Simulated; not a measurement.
# Ti2Cl2O2, PBE: a self-consistent calculation at fixed positions

Program: an electronic-structure code (development build), plane waves with its own PAW datasets. The cell is strained, with displaced atoms. It was generated, and needn't be a real material.

## Input

Lengths are in Å, energies in eV and positions fractional. Keys for the starting density, mixing and convergence are left out.

```yaml
crystal:
  lattice:
    - [3.976017, -0.07184, 0.032549]
    - [-0.064068, 3.304484, 0.073482]
    - [0.068963, 0.174574, 7.906187]
  atoms:
    - { symbol: Ti, position: [0.998846, 0.494243, 0.124436], spin: 1, spin_axis: [0.45195, 0.01159, 0.89197] }
    - { symbol: Ti, position: [0.493681, 0.999801, 0.875976], spin: 1, spin_axis: [0.44225, -0.028, -0.89645] }
    - { symbol: Cl, position: [0.000142, 0.015041, 0.318202] }
    - { symbol: Cl, position: [0.492604, 0.490453, 0.673173] }
    - { symbol: O, position: [0.997882, 0.99541, 0.935508] }
    - { symbol: O, position: [0.501782, 0.513685, 0.060499] }
kpoints:
  mp_grid: { grid: [5, 5, 3], shift: [0.0, 0.5, 0.0] }
magnetization:
  noncollinear: true
  spin_orbit: false
scf:
  occupations: { method: fermi_dirac, width: 0.0849 }
hamiltonian:
  pseudopotentials: { kind: paw }
  xc: pbe
basis:
  ecutwfc: 420
```

## Result

- Free energy: -8301.3432 eV per cell, -1383.5572 eV per atom (its zero depends on the PAW datasets)
- Energy extrapolated to zero smearing: -8301.2923 eV per cell
- Valence electrons: 50
- k-points at the start of the run: 38
- Spin: spinor wavefunctions
- Total spin moment of the cell: about (1.5, 0.0, 1.3) μB

Electrons near each atom are the smooth valence density's integral over a sphere (radii in Å: Ti 1.40, Cl 1.28, O 0.95). The spheres may overlap, only waves up to 11 Å⁻¹ are summed, and the values aren't ionic charges. The spin moments are the program's own, under a smooth weight round each atom that overlaps its neighbours', so an atom can show some of a neighbour's spin and they needn't add up to the total.

| Atom | Electrons | Spin moment (x, y, z), μB |
|---|---|---|
| Ti 1 | 11.34 | 0.59, 0.00, 0.51 |
| Ti 2 | 11.27 | 0.57, 0.00, 0.48 |
| Cl 3 | 6.39 | 0.04, 0.00, 0.04 |
| Cl 4 | 6.34 | 0.04, 0.00, 0.03 |
| O 5 | 5.70 | 0.08, 0.00, 0.07 |
| O 6 | 5.70 | 0.09, 0.00, 0.07 |

Long-wave Fourier components of the smooth valence density, as its integral over the cell times exp(-iG·r), in electrons:

| h k l | d, Å | Re | Im |
|---|---|---|---|
| 0 0 1 | 7.899 | 20.6 | -0.03 |
| 1 0 0 | 3.973 | 0.03 | -0.39 |
| 0 0 2 | 3.950 | 1.60 | -0.16 |
| 1 0 1 | 3.576 | 0.60 | -15.4 |
| 1 0 -1 | 3.524 | -0.28 | 15.3 |
| 0 1 0 | 3.300 | -0.01 | -0.37 |
| 0 1 1 | 3.095 | -0.06 | 7.86 |
| 0 1 -1 | 2.998 | 0.38 | -6.73 |
| 1 0 2 | 2.827 | -0.27 | -2.58 |
| 1 0 -2 | 2.776 | -0.66 | 2.93 |
| 0 0 3 | 2.633 | -0.44 | 0.61 |
| 0 1 2 | 2.590 | -0.35 | 23.4 |
| 1 -1 0 | 2.588 | 0.74 | 0.41 |
| 1 1 0 | 2.493 | 0.47 | -0.73 |

This state isn't known to be the ground state.
